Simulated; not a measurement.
# In6S8, PBE: a self-consistent calculation at fixed positions

Program: an electronic-structure code (development build), plane waves with its own PAW datasets. The cell is strained, with displaced atoms. It was generated, and needn't be a real material.

## Input

Lengths are in Å, energies in eV and positions fractional. Keys for the starting density, mixing and convergence are left out.

```yaml
crystal:
  lattice:
    - [0.013513, 5.389984, 5.241978]
    - [5.261182, 0.070937, 5.184554]
    - [5.365129, 5.436507, -0.03301]
  atoms:
    - { symbol: In, position: [0.996007, 0.002947, 0.999626] }
    - { symbol: In, position: [0.244607, 0.248458, 0.255979] }
    - { symbol: In, position: [0.625762, 0.613545, 0.630918] }
    - { symbol: In, position: [0.123146, 0.627063, 0.632463] }
    - { symbol: In, position: [0.62424, 0.619004, 0.129755] }
    - { symbol: In, position: [0.633504, 0.119763, 0.615121] }
    - { symbol: S, position: [0.386456, 0.388223, 0.386166] }
    - { symbol: S, position: [0.404563, 0.863247, 0.859623] }
    - { symbol: S, position: [0.393208, 0.394242, 0.837132] }
    - { symbol: S, position: [0.862611, 0.404108, 0.866452] }
    - { symbol: S, position: [0.841028, 0.382455, 0.399393] }
    - { symbol: S, position: [0.867643, 0.862975, 0.856593] }
    - { symbol: S, position: [0.389459, 0.837377, 0.377206] }
    - { symbol: S, position: [0.861865, 0.854764, 0.413033] }
kpoints:
  mp_grid: { grid: [3, 3, 3], shift: [0.0, 0.0, 0.0] }
magnetization:
  spin_polarized: false
scf:
  occupations: { method: fermi_dirac }
  lower_state_search: "off"
hamiltonian:
  pseudopotentials: { kind: paw }
  xc: pbe
basis:
  ecutwfc: 420
```

## Result

- Free energy: -40808.2614 eV per cell, -2914.8758 eV per atom (its zero depends on the PAW datasets)
- Energy extrapolated to zero smearing: -40808.1903 eV per cell
- Valence electrons: 126
- k-points at the start of the run: 14
- Spin: not polarised

Electrons near each atom are the smooth valence density's integral over a sphere (radii in Å: In 1.40, S 1.32). The spheres may overlap, only waves up to 11 Å⁻¹ are summed, and the values aren't ionic charges.

| Atom | Electrons |
|---|---|
| In 1 | 11.55 |
| In 2 | 11.53 |
| In 3 | 11.70 |
| In 4 | 11.62 |
| In 5 | 11.60 |
| In 6 | 11.62 |
| S 7 | 5.46 |
| S 8 | 5.44 |
| S 9 | 5.48 |
| S 10 | 5.49 |
| S 11 | 5.51 |
| S 12 | 5.47 |
| S 13 | 5.48 |
| S 14 | 5.46 |

Long-wave Fourier components of the smooth valence density, as its integral over the cell times exp(-iG·r), in electrons:

| h k l | d, Å | Re | Im |
|---|---|---|---|
| 0 0 1 | 6.194 | -8.47 | 7.98 |
| 1 1 1 | 6.142 | -7.24 | -6.78 |
| 1 0 0 | 6.124 | -6.81 | 8.41 |
| 0 1 0 | 6.035 | -8.25 | 7.09 |
| 1 0 1 | 5.377 | -0.23 | 0.25 |
| 0 1 1 | 5.305 | -0.93 | 0.03 |
| 1 1 0 | 5.229 | 2.09 | -0.48 |
| 1 1 2 | 3.819 | 18.4 | 0.24 |
| 2 1 1 | 3.758 | 18.2 | 0.80 |
| 1 0 -1 | 3.757 | 18.5 | -1.36 |
| 0 1 -1 | 3.740 | 18.3 | 1.20 |
| 1 -1 0 | 3.735 | 18.2 | 0.20 |
| 1 2 1 | 3.692 | 18.2 | -2.05 |
| 1 0 2 | 3.251 | 19.8 | 19.8 |

This state isn't known to be the ground state.
